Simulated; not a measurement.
# Cu4Tb4Mg2, PBE: a self-consistent calculation at fixed positions

Program: an electronic-structure code (development build), plane waves with its own PAW datasets. The cell is a known structure type with other elements put in, then strained and with its atoms displaced. It was generated, and needn't be a real material.

## Input

Lengths are in Å, energies in eV and positions fractional. Keys for the starting density, mixing and convergence are left out.

```yaml
crystal:
  lattice:
    - [7.575895, -0.079767, 0.123997]
    - [-0.079767, 7.506632, 0.140598]
    - [0.06204, 0.070346, 3.798206]
  atoms:
    - { symbol: Cu, position: [0.388719, 0.898083, 0.993749], spin: 1.0 }
    - { symbol: Cu, position: [0.092285, 0.383144, 0.997321], spin: -1.0 }
    - { symbol: Cu, position: [0.643367, 0.13885, 0.07821], spin: 1.0 }
    - { symbol: Cu, position: [0.89292, 0.655094, 0.972485], spin: -1.0 }
    - { symbol: Tb, position: [0.209812, 0.666401, 0.483176], spin: 6.0 }
    - { symbol: Tb, position: [0.326362, 0.125635, 0.524507], spin: -6.0 }
    - { symbol: Tb, position: [0.83241, 0.358865, 0.51163], spin: 6.0 }
    - { symbol: Tb, position: [0.67498, 0.844296, 0.596595], spin: -6.0 }
    - { symbol: Mg, position: [0.031529, 0.034878, 0.02413] }
    - { symbol: Mg, position: [0.504603, 0.491631, 0.960955] }
kpoints:
  mp_grid: { grid: [3, 3, 5], shift: [0.5, 0.5, 0.5] }
magnetization:
  spin_polarized: true
scf:
  occupations: { method: methfessel_paxton, width: 0.067 }
hamiltonian:
  pseudopotentials: { kind: paw }
  xc: pbe
basis:
  ecutwfc: 420
```

## Result

- Free energy: -70123.7803 eV per cell, -7012.3780 eV per atom (its zero depends on the PAW datasets)
- Energy extrapolated to zero smearing: -70123.7817 eV per cell
- Valence electrons: 172
- k-points at the start of the run: 23
- Spin: collinear
- Total spin moment of the cell: about -0.3 μB

Electrons near each atom are the smooth valence density's integral over a sphere (radii in Å: Cu 1.40, Tb 1.40, Mg 1.40). The spheres may overlap, only waves up to 11 Å⁻¹ are summed, and the values aren't ionic charges. The spin moments are the program's own, from other spheres that don't overlap.

| Atom | Electrons | Spin moment, μB |
|---|---|---|
| Cu 1 | 18.82 | -0.01 |
| Cu 2 | 18.59 | 0.00 |
| Cu 3 | 18.55 | 0.00 |
| Cu 4 | 18.55 | -0.02 |
| Tb 5 | 16.75 | 5.83 |
| Tb 6 | 16.89 | -5.81 |
| Tb 7 | 16.80 | 5.84 |
| Tb 8 | 16.83 | -5.85 |
| Mg 9 | 9.02 | -0.01 |
| Mg 10 | 8.93 | 0.00 |

Long-wave Fourier components of the smooth valence density, as its integral over the cell times exp(-iG·r), in electrons:

| h k l | d, Å | Re | Im |
|---|---|---|---|
| 1 0 0 | 7.572 | 1.08 | 0.71 |
| 0 1 0 | 7.501 | 4.60 | 0.90 |
| 1 -1 0 | 5.389 | -38.7 | -1.20 |
| 1 1 0 | 5.271 | -31.2 | -7.18 |
| 0 0 1 | 3.795 | 25.9 | 6.18 |
| 2 0 0 | 3.786 | -10.2 | 2.82 |
| 0 2 0 | 3.751 | -2.13 | -1.38 |
| 0 1 1 | 3.439 | -10.2 | -5.16 |
| 1 0 1 | 3.439 | 3.19 | 2.90 |
| 2 -1 0 | 3.410 | 6.52 | 4.45 |
| 1 -2 0 | 3.391 | -1.40 | -10.5 |
| 2 1 0 | 3.350 | -20.6 | -4.47 |
| 1 0 -1 | 3.348 | 8.03 | 4.13 |
| 0 1 -1 | 3.336 | 11.5 | 1.54 |

A later search on this cell and these settings reached a state 1.3 meV per atom lower, so the state above isn't the ground state. An open f shell has many self-consistent states, and a run often ends in a higher one.
